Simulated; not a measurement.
# Nd2Sb4Mn2, r2SCAN: a self-consistent calculation at fixed positions

Program: an electronic-structure code (development build), plane waves with its own PAW datasets. The cell is a known structure type with other elements put in, at an estimated volume. It was generated, and needn't be a real material.

## Input

Lengths are in Å, energies in eV and positions fractional. Keys for the starting density, mixing and convergence are left out.

```yaml
crystal:
  lattice:
    - [4.30017028, 0.0, 0.0]
    - [0.0, 4.30017028, 0.0]
    - [0.0, 0.0, 10.09234191]
  atoms:
    - { symbol: Nd, position: [0.25, 0.25, 0.2518] }
    - { symbol: Nd, position: [0.75, 0.75, 0.7482] }
    - { symbol: Sb, position: [0.25, 0.25, 0.6561] }
    - { symbol: Sb, position: [0.75, 0.75, 0.3439] }
    - { symbol: Sb, position: [0.75, 0.25, 0.5] }
    - { symbol: Sb, position: [0.25, 0.75, 0.5] }
    - { symbol: Mn, position: [0.75, 0.25, 0.0] }
    - { symbol: Mn, position: [0.25, 0.75, 0.0] }
kpoints:
  mp_grid: { grid: [4, 4, 2], shift: [0.5, 0.5, 0.5] }
magnetization:
  spin_polarized: false
scf:
  occupations: { method: fermi_dirac }
hamiltonian:
  pseudopotentials: { kind: paw }
  xc: r2scan
basis:
  ecutwfc: 500
```

## Result

- Free energy: -48477.3312 eV per cell, -6059.6664 eV per atom (its zero depends on the PAW datasets)
- Energy extrapolated to zero smearing: -48476.8889 eV per cell
- Valence electrons: 118
- k-points at the start of the run: 16 (the crystal's symmetry wasn't imposed)
- Spin: not polarised

Electrons near each atom are the smooth valence density's integral over a sphere (radii in Å: Nd 1.40, Sb 1.40, Mn 1.40). The spheres may overlap, only waves up to 11 Å⁻¹ are summed, and the values aren't ionic charges.

| Atom | Electrons |
|---|---|
| Nd 1 | 11.60 |
| Nd 2 | 11.60 |
| Sb 3 | 13.52 |
| Sb 4 | 13.52 |
| Sb 5 | 13.62 |
| Sb 6 | 13.63 |
| Mn 7 | 13.90 |
| Mn 8 | 13.90 |

Long-wave Fourier components of the smooth valence density, as its integral over the cell times exp(-iG·r), in electrons:

| h k l | d, Å | Re | Im |
|---|---|---|---|
| 0 0 1 | 10.092 | -15.4 | 0.00 |
| 0 0 2 | 5.046 | 20.3 | 0.00 |
| 0 1 1 | 3.956 | 0.53 | 0.00 |
| 0 1 -1 | 3.956 | -0.53 | 0.00 |
| 1 0 1 | 3.956 | 0.53 | 0.00 |
| 1 0 -1 | 3.956 | -0.53 | 0.00 |
| 0 0 3 | 3.364 | 22.3 | 0.00 |
| 0 1 2 | 3.273 | -17.1 | 0.01 |
| 0 1 -2 | 3.273 | 17.1 | 0.00 |
| 1 0 2 | 3.273 | -17.1 | -0.01 |
| 1 0 -2 | 3.273 | 17.1 | 0.00 |
| 1 1 0 | 3.041 | 7.54 | 0.00 |
| 1 -1 0 | 3.041 | -7.54 | -0.01 |
| 1 1 1 | 2.911 | 12.7 | 0.00 |

This state isn't known to be the ground state.
